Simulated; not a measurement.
# IrP, r2SCAN: a self-consistent calculation at fixed positions

Program: an electronic-structure code (development build), plane waves with its own PAW datasets. The cell is a known structure type with other elements put in, at an estimated volume. It was generated, and needn't be a real material.

## Input

Lengths are in Å, energies in eV and positions fractional. Keys for the starting density, mixing and convergence are left out.

```yaml
crystal:
  lattice:
    - [2.958274, 0.0, 0.0]
    - [0.0, 2.958274, 0.0]
    - [0.0, 0.0, 2.958274]
  atoms:
    - { symbol: Ir, position: [0.5, 0.5, 0.5] }
    - { symbol: P, position: [0.0, 0.0, 0.0] }
kpoints:
  mp_grid: { grid: [6, 6, 6], shift: [0.0, 0.0, 0.0] }
magnetization:
  spin_polarized: false
scf:
  occupations: { method: fermi_dirac }
  lower_state_search: "off"
hamiltonian:
  pseudopotentials: { kind: paw }
  xc: r2scan
basis:
  ecutwfc: 500
```

## Result

- Free energy: -12707.3470 eV per cell, -6353.6735 eV per atom (its zero depends on the PAW datasets)
- Energy extrapolated to zero smearing: -12707.3140 eV per cell
- Valence electrons: 22
- k-points at the start of the run: 20
- Spin: not polarised

Electrons near each atom are the smooth valence density's integral over a sphere (radii in Å: Ir 1.40, P 1.39). The spheres may overlap, only waves up to 11 Å⁻¹ are summed, and the values aren't ionic charges.

| Atom | Electrons |
|---|---|
| Ir 1 | 16.26 |
| P 2 | 5.03 |

Long-wave Fourier components of the smooth valence density, as its integral over the cell times exp(-iG·r), in electrons:

| h k l | d, Å | Re | Im |
|---|---|---|---|
| 0 0 1 | 2.958 | -8.16 | 0.00 |
| 0 1 0 | 2.958 | -8.16 | 0.00 |
| 1 0 0 | 2.958 | -8.16 | 0.00 |
| 0 1 1 | 2.092 | 6.61 | 0.00 |
| 0 1 -1 | 2.092 | 6.61 | 0.00 |
| 1 0 1 | 2.092 | 6.61 | 0.00 |
| 1 0 -1 | 2.092 | 6.61 | 0.00 |
| 1 1 0 | 2.092 | 6.61 | 0.00 |
| 1 -1 0 | 2.092 | 6.61 | 0.00 |
| 1 1 1 | 1.708 | -4.11 | 0.00 |
| 1 1 -1 | 1.708 | -4.11 | 0.00 |
| 1 -1 1 | 1.708 | -4.11 | 0.00 |
| 1 -1 -1 | 1.708 | -4.11 | 0.00 |
| 0 0 2 | 1.479 | 2.52 | 0.00 |

This state isn't known to be the ground state.
